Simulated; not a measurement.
# Fe2Sc2O6, r2SCAN: a self-consistent calculation at fixed positions

Program: an electronic-structure code (development build), plane waves with its own PAW datasets. The cell is a crystal's, with a point defect. It was generated, and needn't be a real material.

## Input

Lengths are in Å, energies in eV and positions fractional. Keys for the starting density, mixing and convergence are left out.

```yaml
crystal:
  lattice:
    - [2.638917, 4.375445, 0.010513]
    - [-2.647637, 4.38048, 0.031996]
    - [-0.016297, -2.8967, 4.53812]
  atoms:
    - { symbol: Fe, position: [0.210343, 0.228474, 0.64892] }
    - { symbol: Sc, position: [0.69728, 0.693374, 0.132612] }
    - { symbol: Fe, position: [0.978817, 0.987034, 0.003459] }
    - { symbol: Sc, position: [0.511298, 0.521556, 0.523968] }
    - { symbol: O, position: [0.098665, 0.421186, 0.31679] }
    - { symbol: O, position: [0.798862, 0.124606, 0.307585] }
    - { symbol: O, position: [0.386424, 0.783429, 0.297029] }
    - { symbol: O, position: [0.282871, 0.916928, 0.817193] }
    - { symbol: O, position: [0.897686, 0.637539, 0.822581] }
    - { symbol: O, position: [0.597064, 0.30926, 0.802471] }
kpoints:
  mp_grid: { grid: [4, 4, 4], shift: [0.0, 0.0, 0.5] }
magnetization:
  spin_polarized: false
scf:
  occupations: { method: fermi_dirac }
  lower_state_search: "off"
hamiltonian:
  pseudopotentials: { kind: paw }
  xc: r2scan
basis:
  ecutwfc: 500
```

## Result

- Free energy: -16671.0654 eV per cell, -1667.1065 eV per atom (its zero depends on the PAW datasets)
- Energy extrapolated to zero smearing: -16670.9269 eV per cell
- Valence electrons: 90
- k-points at the start of the run: 32
- Spin: not polarised

Electrons near each atom are the smooth valence density's integral over a sphere (radii in Å: Fe 1.40, Sc 1.40, O 0.95). The spheres may overlap, only waves up to 11 Å⁻¹ are summed, and the values aren't ionic charges.

| Atom | Electrons |
|---|---|
| Fe 1 | 15.75 |
| Sc 2 | 10.31 |
| Fe 3 | 16.36 |
| Sc 4 | 10.50 |
| O 5 | 5.74 |
| O 6 | 5.73 |
| O 7 | 5.80 |
| O 8 | 5.70 |
| O 9 | 5.81 |
| O 10 | 5.78 |

Long-wave Fourier components of the smooth valence density, as the integral over the cell of the density times exp(-iG·r), in electrons:

| h k l | d, Å | Re | Im |
|---|---|---|---|
| 0 0 1 | 4.552 | 3.49 | 5.35 |
| 0 1 0 | 4.315 | 3.61 | -2.79 |
| 1 0 0 | 4.290 | 6.44 | -3.44 |
| 1 1 -1 | 4.157 | 7.96 | 8.86 |
| 1 0 -1 | 3.774 | 2.53 | 13.7 |
| 0 1 -1 | 3.754 | 4.08 | 13.1 |
| 1 1 0 | 3.702 | 4.89 | -10.5 |
| 0 1 1 | 2.742 | 24.9 | 12.5 |
| 1 0 1 | 2.722 | 22.9 | 11.5 |
| 1 1 -2 | 2.680 | 22.6 | -7.86 |
| 1 -1 0 | 2.643 | 21.1 | 0.65 |
| 1 2 -1 | 2.557 | 18.1 | 3.69 |
| 2 1 -1 | 2.553 | 19.1 | 4.46 |
| 1 0 -2 | 2.340 | 8.60 | 2.37 |

This state isn't known to be the ground state. Spin polarisation was switched off, and a magnetic state may lie much lower.
